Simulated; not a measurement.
# O6CoReSr2, a composed functional: a self-consistent calculation at fixed positions

Program: an electronic-structure code (development build), plane waves with its own PAW datasets. The cell is strained, with displaced atoms. It was generated, and needn't be a real material.

## Input

Lengths are in Å, energies in eV and positions fractional. Keys for the starting density, mixing and convergence are left out.

```yaml
crystal:
  lattice:
    - [0.015467, 5.594135, 0.125418]
    - [5.562309, 0.015467, -0.035486]
    - [2.814249, 2.715168, -3.853974]
  atoms:
    - { symbol: O, position: [0.247164, 0.303923, 0.977851] }
    - { symbol: O, position: [0.309105, 0.765725, 0.992949] }
    - { symbol: O, position: [0.767583, 0.678544, 0.026531] }
    - { symbol: O, position: [0.712836, 0.208833, 0.016121] }
    - { symbol: Co, position: [0.970111, 0.003785, 0.990807] }
    - { symbol: Re, position: [0.473145, 0.488561, 0.030977] }
    - { symbol: Sr, position: [0.779462, 0.28358, 0.471509] }
    - { symbol: Sr, position: [0.209213, 0.710382, 0.541864] }
    - { symbol: O, position: [0.252047, 0.246412, 0.509627] }
    - { symbol: O, position: [0.734344, 0.722457, 0.532241] }
kpoints:
  mp_grid: { grid: [4, 4, 5], shift: [0.5, 0.0, 0.0] }
magnetization:
  spin_polarized: false
scf:
  occupations: { method: fermi_dirac }
  lower_state_search: "off"
hamiltonian:
  pseudopotentials: { kind: paw }
  xc:
    exchange: { pbe: { weight: 1.0, kappa: 0.854, mu: 0.2566 } }
    correlation: pbesol
basis:
  ecutwfc: 420
```

## Result

- Free energy: -26666.9843 eV per cell, -2666.6984 eV per atom (its zero depends on the PAW datasets)
- Energy extrapolated to zero smearing: -26666.8710 eV per cell
- Valence electrons: 88
- k-points at the start of the run: 40
- Spin: not polarised

Electrons near each atom are the smooth valence density's integral over a sphere (radii in Å: O 0.95, Co 1.39, Re 1.40, Sr 1.40). The spheres may overlap, only waves up to 11 Å⁻¹ are summed, and the values aren't ionic charges.

| Atom | Electrons |
|---|---|
| O 1 | 5.79 |
| O 2 | 5.83 |
| O 3 | 5.78 |
| O 4 | 5.74 |
| Co 5 | 17.13 |
| Re 6 | 15.06 |
| Sr 7 | 8.13 |
| Sr 8 | 8.10 |
| O 9 | 5.80 |
| O 10 | 5.73 |

Long-wave Fourier components of the smooth valence density, as its integral over the cell times exp(-iG·r), in electrons:

| h k l | d, Å | Re | Im |
|---|---|---|---|
| 1 0 0 | 4.643 | 3.37 | 1.30 |
| 0 1 1 | 4.555 | 2.43 | 1.68 |
| 0 1 0 | 4.499 | -2.43 | -1.34 |
| 1 0 1 | 4.447 | 2.96 | 3.93 |
| 1 1 1 | 3.954 | 21.4 | 3.39 |
| 1 -1 0 | 3.931 | 20.9 | 3.71 |
| 0 0 1 | 3.896 | 22.2 | 0.28 |
| 1 -1 -1 | 2.826 | 18.8 | 4.17 |
| 1 1 0 | 2.808 | 17.9 | 3.01 |
| 2 0 1 | 2.795 | 19.6 | 8.10 |
| 0 2 1 | 2.781 | 21.2 | -1.51 |
| 1 1 2 | 2.744 | 18.0 | 2.82 |
| 1 -1 1 | 2.712 | 16.9 | 4.53 |
| 2 1 1 | 2.408 | -3.80 | 3.27 |

This state isn't known to be the ground state.
